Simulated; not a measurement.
# Lu2As2N7, a composed functional: a self-consistent calculation at fixed positions

Program: an electronic-structure code (development build), plane waves with its own PAW datasets. The cell is a crystal's, with a point defect. It was generated, and needn't be a real material.

## Input

Lengths are in Å, energies in eV and positions fractional. Keys for the starting density, mixing and convergence are left out.

```yaml
crystal:
  lattice:
    - [-3.755695, 3.468296, 3.052356]
    - [3.655687, -3.515476, 2.993403]
    - [3.716416, 3.476197, -3.105006]
  atoms:
    - { symbol: Lu, position: [0.878822, 0.133568, 0.755988] }
    - { symbol: Lu, position: [0.104509, 0.850541, 0.239872] }
    - { symbol: As, position: [0.641643, 0.392344, 0.268438] }
    - { symbol: As, position: [0.377842, 0.634063, 0.752133] }
    - { symbol: "N", position: [0.639233, 0.208365, 0.436303] }
    - { symbol: "N", position: [0.235816, 0.181175, 0.035185] }
    - { symbol: "N", position: [0.192875, 0.621542, 0.928057] }
    - { symbol: "N", position: [0.33865, 0.782903, 0.552482] }
    - { symbol: "N", position: [0.799419, 0.382889, 0.056507] }
    - { symbol: "N", position: [0.761645, 0.80629, 0.956253] }
    - { symbol: "N", position: [0.789234, 0.723349, 0.428719] }
kpoints:
  mp_grid: { grid: [4, 4, 4], shift: [0.0, 0.0, 0.5] }
magnetization:
  spin_polarized: false
scf:
  occupations: { method: fermi_dirac, width: 0.0347 }
  lower_state_search: "off"
hamiltonian:
  pseudopotentials: { kind: paw }
  xc: { exchange: r2scan, correlation: pbe }
basis:
  ecutwfc: 500
```

## Result

- Free energy: -41898.0942 eV per cell, -3808.9177 eV per atom (its zero depends on the PAW datasets)
- Energy extrapolated to zero smearing: -41898.0737 eV per cell
- Valence electrons: 115
- k-points at the start of the run: 32
- Spin: not polarised

Electrons near each atom are the smooth valence density's integral over a sphere (radii in Å: Lu 1.40, As 1.40, N 1.02). The spheres may overlap, only waves up to 11 Å⁻¹ are summed, and the values aren't ionic charges.

| Atom | Electrons |
|---|---|
| Lu 1 | 23.14 |
| Lu 2 | 23.28 |
| As 3 | 16.69 |
| As 4 | 15.73 |
| N 5 | 5.07 |
| N 6 | 4.80 |
| N 7 | 4.86 |
| N 8 | 5.03 |
| N 9 | 4.85 |
| N 10 | 4.90 |
| N 11 | 5.16 |

Long-wave Fourier components of the smooth valence density, as its integral over the cell times exp(-iG·r), in electrons:

| h k l | d, Å | Re | Im |
|---|---|---|---|
| 1 -1 0 | 5.082 | -5.25 | -2.74 |
| 0 0 1 | 5.025 | 5.32 | -1.50 |
| 1 0 -1 | 4.747 | 13.3 | -2.36 |
| 0 1 0 | 4.601 | 6.80 | 7.47 |
| 0 1 -1 | 4.594 | -11.6 | -5.45 |
| 1 0 0 | 4.524 | 14.5 | 6.69 |
| 1 -1 -1 | 3.684 | 68.2 | 4.18 |
| 1 -1 1 | 3.472 | -57.6 | -0.02 |
| 1 1 -1 | 3.022 | -7.51 | -3.01 |
| 2 -1 -1 | 2.901 | 6.93 | -1.14 |
| 1 0 -2 | 2.898 | -4.63 | 1.93 |
| 1 -2 0 | 2.851 | -3.50 | -0.28 |
| 0 1 1 | 2.814 | 7.67 | 0.25 |
| 0 1 -2 | 2.809 | -7.11 | 2.51 |

This state isn't known to be the ground state.
